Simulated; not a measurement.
# Se2TbRb, a composed functional: a self-consistent calculation at fixed positions

Program: an electronic-structure code (development build), plane waves with its own PAW datasets. The cell is a known structure type with other elements put in, then strained and with its atoms displaced. It was generated, and needn't be a real material.

## Input

Lengths are in Å, energies in eV and positions fractional. Keys for the starting density, mixing and convergence are left out.

```yaml
crystal:
  lattice:
    - [4.173487, 0.005474, -0.001569]
    - [-2.082003, 3.652168, -0.041517]
    - [-0.00615, -2.529707, 8.048786]
  atoms:
    - { symbol: Se, position: [0.241003, 0.488923, 0.69291] }
    - { symbol: Se, position: [0.769053, 0.52388, 0.30153] }
    - { symbol: Tb, position: [0.500971, 0.99186, 0.496298], spin: 6.0 }
    - { symbol: Rb, position: [0.01841, 0.029173, 0.995646] }
kpoints:
  mp_grid: { grid: [5, 5, 3], shift: [0, 0, 0] }
magnetization:
  spin_polarized: true
scf:
  occupations: { method: fermi_dirac }
hamiltonian:
  pseudopotentials: { kind: paw }
  xc: { preset: r2scan0, exx: 0.263 }
basis:
  ecutwfc: 500
```

## Result

- Free energy: -24195.0454 eV per cell, -6048.7614 eV per atom (its zero depends on the PAW datasets)
- Energy extrapolated to zero smearing: -24195.0454 eV per cell
- Valence electrons: 60
- k-points at the start of the run: 38
- Spin: collinear
- Total spin moment of the cell: about 6.0 μB

Electrons near each atom are the smooth valence density's integral over a sphere (radii in Å: Se 1.40, Tb 1.40, Rb 1.40). The spheres may overlap, only waves up to 11 Å⁻¹ are summed, and the values aren't ionic charges. The spin moments are the program's own, from other spheres that don't overlap.

| Atom | Electrons | Spin moment, μB |
|---|---|---|
| Se 1 | 15.19 | -0.03 |
| Se 2 | 15.19 | -0.03 |
| Tb 3 | 16.54 | 6.02 |
| Rb 4 | 7.46 | 0.00 |

Long-wave Fourier components of the smooth valence density, as its integral over the cell times exp(-iG·r), in electrons:

| h k l | d, Å | Re | Im |
|---|---|---|---|
| 0 0 1 | 8.019 | -19.6 | -0.36 |
| 0 0 2 | 4.010 | -0.73 | 0.24 |
| 0 1 -1 | 3.625 | -2.28 | -1.77 |
| 1 0 0 | 3.581 | -5.65 | -0.58 |
| 1 -1 0 | 3.574 | -7.22 | 1.09 |
| 1 0 -1 | 3.485 | -5.66 | 0.06 |
| 1 -1 1 | 3.477 | -5.21 | -0.56 |
| 0 1 0 | 3.474 | -6.34 | 0.71 |
| 0 1 -2 | 3.155 | 35.2 | -2.43 |
| 1 0 1 | 3.090 | 36.3 | -0.47 |
| 1 -1 -1 | 3.087 | 36.9 | -0.94 |
| 1 0 -2 | 2.914 | 4.78 | -0.90 |
| 1 -1 2 | 2.908 | 5.95 | 1.19 |
| 0 1 1 | 2.878 | 2.14 | -1.66 |

This state isn't known to be the ground state. A hybrid can settle in a wrong state on a partly filled d or f shell, so these values are doubtful.
